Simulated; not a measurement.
# In2Te4K2, LDA: a self-consistent calculation at fixed positions

Program: an electronic-structure code (development build), plane waves with its own PAW datasets. The cell is a known structure type with other elements put in, at an estimated volume, with no exact symmetry. It was generated, and needn't be a real material.

## Input

Lengths are in Å, energies in eV and positions fractional. Keys for the starting density, mixing and convergence are left out.

```yaml
crystal:
  lattice:
    - [-4.31674892, 4.34495156, 3.58353343]
    - [4.44362816, -4.2953721, 3.67265306]
    - [4.37785582, 4.35647901, -3.52637251]
  atoms:
    - { symbol: In, position: [0.776235, 0.261368, 0.501941] }
    - { symbol: In, position: [0.244068, 0.764414, 0.494265] }
    - { symbol: Te, position: [0.689516, 0.161155, 0.833869] }
    - { symbol: Te, position: [0.188745, 0.327022, 0.513307] }
    - { symbol: Te, position: [0.320547, 0.84891, 0.142191] }
    - { symbol: Te, position: [0.804768, 0.66711, 0.496295] }
    - { symbol: K, position: [0.262863, 0.293273, 0.008681] }
    - { symbol: K, position: [0.751655, 0.7548, 0.035263] }
kpoints:
  mp_grid: { grid: [3, 3, 3], shift: [0.0, 0.5, 0.0] }
magnetization:
  spin_polarized: false
scf:
  occupations: { method: cold, width: 0.0201 }
  lower_state_search: "off"
hamiltonian:
  pseudopotentials: { kind: paw }
  xc: lda
basis:
  ecutwfc: 420
```

## Result

- Free energy: -41220.7615 eV per cell, -5152.5952 eV per atom (its zero depends on the PAW datasets)
- Energy extrapolated to zero smearing: -41220.7615 eV per cell
- Valence electrons: 108
- k-points at the start of the run: 14
- Spin: not polarised

Electrons near each atom are the smooth valence density's integral over a sphere (radii in Å: In 1.40, Te 1.40, K 1.40). The spheres may overlap, only waves up to 11 Å⁻¹ are summed, and the values aren't ionic charges.

| Atom | Electrons |
|---|---|
| In 1 | 11.49 |
| In 2 | 11.40 |
| Te 3 | 14.14 |
| Te 4 | 14.13 |
| Te 5 | 14.11 |
| Te 6 | 14.12 |
| K 7 | 7.82 |
| K 8 | 7.82 |

Long-wave Fourier components of the smooth valence density, as the integral over the cell of the density times exp(-iG·r), in electrons:

| h k l | d, Å | Re | Im |
|---|---|---|---|
| 0 0 1 | 6.235 | -19.5 | -0.32 |
| 1 -1 0 | 6.151 | -16.6 | 1.23 |
| 0 1 0 | 5.697 | 0.49 | -0.47 |
| 1 0 0 | 5.607 | 0.49 | 0.42 |
| 0 1 -1 | 5.535 | -1.89 | 1.75 |
| 1 0 -1 | 5.510 | -0.11 | -2.11 |
| 1 -1 -1 | 4.409 | 7.29 | 3.53 |
| 1 -1 1 | 4.350 | -1.80 | -0.68 |
| 1 1 -1 | 3.626 | 15.1 | 1.86 |
| 0 1 1 | 3.526 | 32.5 | 0.93 |
| 1 0 1 | 3.490 | -29.0 | -0.83 |
| 1 -2 0 | 3.478 | -39.7 | -0.91 |
| 1 -2 1 | 3.426 | 23.7 | -0.61 |
| 1 0 -2 | 3.420 | 28.8 | -3.62 |

This state isn't known to be the ground state.
